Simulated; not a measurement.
# As2CaZn2, PBE: a self-consistent calculation at fixed positions

Program: an electronic-structure code (development build), plane waves with its own PAW datasets. The cell is a known structure type with other elements put in, at an estimated volume, with no exact symmetry. It was generated, and needn't be a real material.

## Input

Lengths are in Å, energies in eV and positions fractional. Keys for the starting density, mixing and convergence are left out.

```yaml
crystal:
  lattice:
    - [4.13358479, -0.01636631, 0.027532]
    - [-2.08096591, 3.55675432, -0.01102787]
    - [0.0463712, 0.00532455, 6.93879293]
  atoms:
    - { symbol: As, position: [0.307723, 0.659676, 0.246684] }
    - { symbol: As, position: [0.629932, 0.304477, 0.720593] }
    - { symbol: Ca, position: [0.013769, 0.972559, 0.995549] }
    - { symbol: Zn, position: [0.343754, 0.676491, 0.623714] }
    - { symbol: Zn, position: [0.612666, 0.283189, 0.343477] }
kpoints:
  mp_grid: { grid: [5, 5, 3], shift: [0.5, 0.0, 0.0] }
magnetization:
  spin_polarized: false
scf:
  occupations: { method: cold, width: 0.0449 }
  lower_state_search: "off"
hamiltonian:
  pseudopotentials: { kind: paw }
  xc: pbe
basis:
  ecutwfc: 420
```

## Result

- Free energy: -18170.1533 eV per cell, -3634.0307 eV per atom (its zero depends on the PAW datasets)
- Energy extrapolated to zero smearing: -18170.1533 eV per cell
- Valence electrons: 64
- k-points at the start of the run: 38
- Spin: not polarised

Electrons near each atom are the smooth valence density's integral over a sphere (radii in Å: As 1.40, Ca 1.40, Zn 1.40). The spheres may overlap, only waves up to 11 Å⁻¹ are summed, and the values aren't ionic charges.

| Atom | Electrons |
|---|---|
| As 1 | 14.35 |
| As 2 | 14.32 |
| Ca 3 | 8.49 |
| Zn 4 | 11.39 |
| Zn 5 | 11.41 |

Long-wave Fourier components of the smooth valence density, as its integral over the cell times exp(-iG·r), in electrons:

| h k l | d, Å | Re | Im |
|---|---|---|---|
| 0 0 1 | 6.938 | -7.59 | -1.42 |
| 1 -1 0 | 3.584 | -14.6 | -2.75 |
| 1 0 0 | 3.559 | -17.3 | -4.55 |
| 0 1 0 | 3.549 | -9.48 | -0.77 |
| 0 0 2 | 3.469 | -18.4 | -4.83 |
| 1 -1 1 | 3.198 | 17.9 | 1.40 |
| 1 0 1 | 3.183 | 6.60 | -1.20 |
| 1 -1 -1 | 3.170 | 5.74 | -2.93 |
| 0 1 1 | 3.161 | 16.0 | 3.28 |
| 0 1 -1 | 3.157 | 3.97 | 1.05 |
| 1 0 -1 | 3.151 | 21.5 | 0.95 |
| 1 -1 2 | 2.506 | 25.2 | 4.07 |
| 1 0 2 | 2.500 | 6.82 | 1.32 |
| 0 1 2 | 2.483 | 23.4 | 7.49 |

This state isn't known to be the ground state.
